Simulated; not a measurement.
# CdSn, a composed functional: a self-consistent calculation at fixed positions

Program: an electronic-structure code (development build), plane waves with its own PAW datasets. The cell is a known structure type with other elements put in, at an estimated volume. It was generated, and needn't be a real material.

## Input

Lengths are in Å, energies in eV and positions fractional. Keys for the starting density, mixing and convergence are left out.

```yaml
crystal:
  lattice:
    - [3.280061, 0.0, 0.0]
    - [0.0, 3.280061, 0.0]
    - [0.0, 0.0, 3.933777]
  atoms:
    - { symbol: Cd, position: [0.0, 0.0, 0.0] }
    - { symbol: Sn, position: [0.5, 0.5, 0.5] }
kpoints:
  mp_grid: { grid: [6, 6, 5], shift: [0.0, 0.0, 0.0] }
magnetization:
  spin_polarized: false
scf:
  occupations: { method: fermi_dirac }
  lower_state_search: "off"
hamiltonian:
  pseudopotentials: { kind: paw }
  xc: { exchange: r2scan, correlation: pbe }
basis:
  ecutwfc: 500
```

## Result

- Free energy: -14305.5095 eV per cell, -7152.7547 eV per atom (its zero depends on the PAW datasets)
- Energy extrapolated to zero smearing: -14305.4999 eV per cell
- Valence electrons: 34
- k-points at the start of the run: 30
- Spin: not polarised

Electrons near each atom are the smooth valence density's integral over a sphere (radii in Å: Cd 1.40, Sn 1.40). The spheres may overlap, only waves up to 11 Å⁻¹ are summed, and the values aren't ionic charges.

| Atom | Electrons |
|---|---|
| Cd 1 | 18.81 |
| Sn 2 | 12.29 |

Long-wave Fourier components of the smooth valence density, as its integral over the cell times exp(-iG·r), in electrons:

| h k l | d, Å | Re | Im |
|---|---|---|---|
| 0 0 1 | 3.934 | 5.70 | 0.00 |
| 0 1 0 | 3.280 | 5.46 | 0.00 |
| 1 0 0 | 3.280 | 5.46 | 0.00 |
| 0 1 1 | 2.519 | 18.6 | 0.00 |
| 0 1 -1 | 2.519 | 18.6 | 0.00 |
| 1 0 1 | 2.519 | 18.6 | 0.00 |
| 1 0 -1 | 2.519 | 18.6 | 0.00 |
| 1 1 0 | 2.319 | 17.1 | 0.00 |
| 1 -1 0 | 2.319 | 17.1 | 0.00 |
| 1 1 1 | 1.998 | 4.03 | 0.00 |
| 1 1 -1 | 1.998 | 4.03 | 0.00 |
| 1 -1 1 | 1.998 | 4.03 | 0.00 |
| 1 -1 -1 | 1.998 | 4.03 | 0.00 |
| 0 0 2 | 1.967 | 14.1 | 0.00 |

This state isn't known to be the ground state.
